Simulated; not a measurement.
# Sr2As6Al2, r2SCAN with spin-orbit coupling: a self-consistent calculation at fixed positions

Program: an electronic-structure code (development build), plane waves with its own PAW datasets. The cell is a known structure type with other elements put in, at an estimated volume. It was generated, and needn't be a real material.

## Input

Lengths are in Å, energies in eV and positions fractional. Keys for the starting density, mixing and convergence are left out.

```yaml
crystal:
  lattice:
    - [3.139307, 1.812483, 5.103639]
    - [-3.139307, 1.812483, 5.103639]
    - [0.0, -3.624954, 5.103639]
  atoms:
    - { symbol: Sr, position: [0.25, 0.25, 0.25] }
    - { symbol: Sr, position: [0.75, 0.75, 0.75] }
    - { symbol: As, position: [0.7887, 0.7113, 0.25] }
    - { symbol: As, position: [0.25, 0.7887, 0.7113] }
    - { symbol: As, position: [0.7113, 0.25, 0.7887] }
    - { symbol: As, position: [0.2113, 0.2887, 0.75] }
    - { symbol: As, position: [0.75, 0.2113, 0.2887] }
    - { symbol: As, position: [0.2887, 0.75, 0.2113] }
    - { symbol: Al, position: [0.0, 0.0, 0.0] }
    - { symbol: Al, position: [0.5, 0.5, 0.5] }
kpoints:
  mp_grid: { grid: [4, 4, 4], shift: [0.0, 0.0, 0.0] }
magnetization:
  noncollinear: true
  spin_orbit: true
scf:
  occupations: { method: fermi_dirac }
hamiltonian:
  pseudopotentials: { kind: paw_fr }
  xc: r2scan
basis:
  ecutwfc: 500
```

## Result

- Free energy: -37348.1760 eV per cell, -3734.8176 eV per atom (its zero depends on the PAW datasets)
- Energy extrapolated to zero smearing: -37348.0942 eV per cell
- Valence electrons: 116
- k-points at the start of the run: 13
- Spin: spinor wavefunctions, with every site's spin moment under 0.01 μB

Electrons near each atom are the smooth valence density's integral over a sphere (radii in Å: Sr 1.40, As 1.40, Al 1.40). The spheres may overlap, only waves up to 11 Å⁻¹ are summed, and the values aren't ionic charges.

| Atom | Electrons |
|---|---|
| Sr 1 | 8.21 |
| Sr 2 | 8.21 |
| As 3 | 14.44 |
| As 4 | 14.44 |
| As 5 | 14.44 |
| As 6 | 14.44 |
| As 7 | 14.44 |
| As 8 | 14.44 |
| Al 9 | 3.57 |
| Al 10 | 3.57 |

Long-wave Fourier components of the smooth valence density, as its integral over the cell times exp(-iG·r), in electrons:

| h k l | d, Å | Re | Im |
|---|---|---|---|
| 1 1 0 | 4.433 | 12.8 | 0.00 |
| 0 1 1 | 4.433 | 12.8 | 0.00 |
| 1 0 1 | 4.433 | 12.8 | 0.00 |
| 0 1 -1 | 3.139 | -11.0 | 0.00 |
| 1 0 -1 | 3.139 | -11.0 | 0.00 |
| 1 -1 0 | 3.139 | -11.0 | 0.00 |
| 1 1 2 | 3.130 | -8.58 | 0.00 |
| 1 2 1 | 3.130 | -8.58 | 0.00 |
| 2 1 1 | 3.130 | -8.58 | 0.00 |
| 1 2 0 | 2.674 | 17.7 | 0.00 |
| 2 1 0 | 2.674 | -17.7 | 0.00 |
| 0 1 2 | 2.674 | 17.7 | 0.00 |
| 0 2 1 | 2.674 | -17.7 | 0.00 |
| 1 0 2 | 2.674 | -17.7 | 0.00 |

This state isn't known to be the ground state.
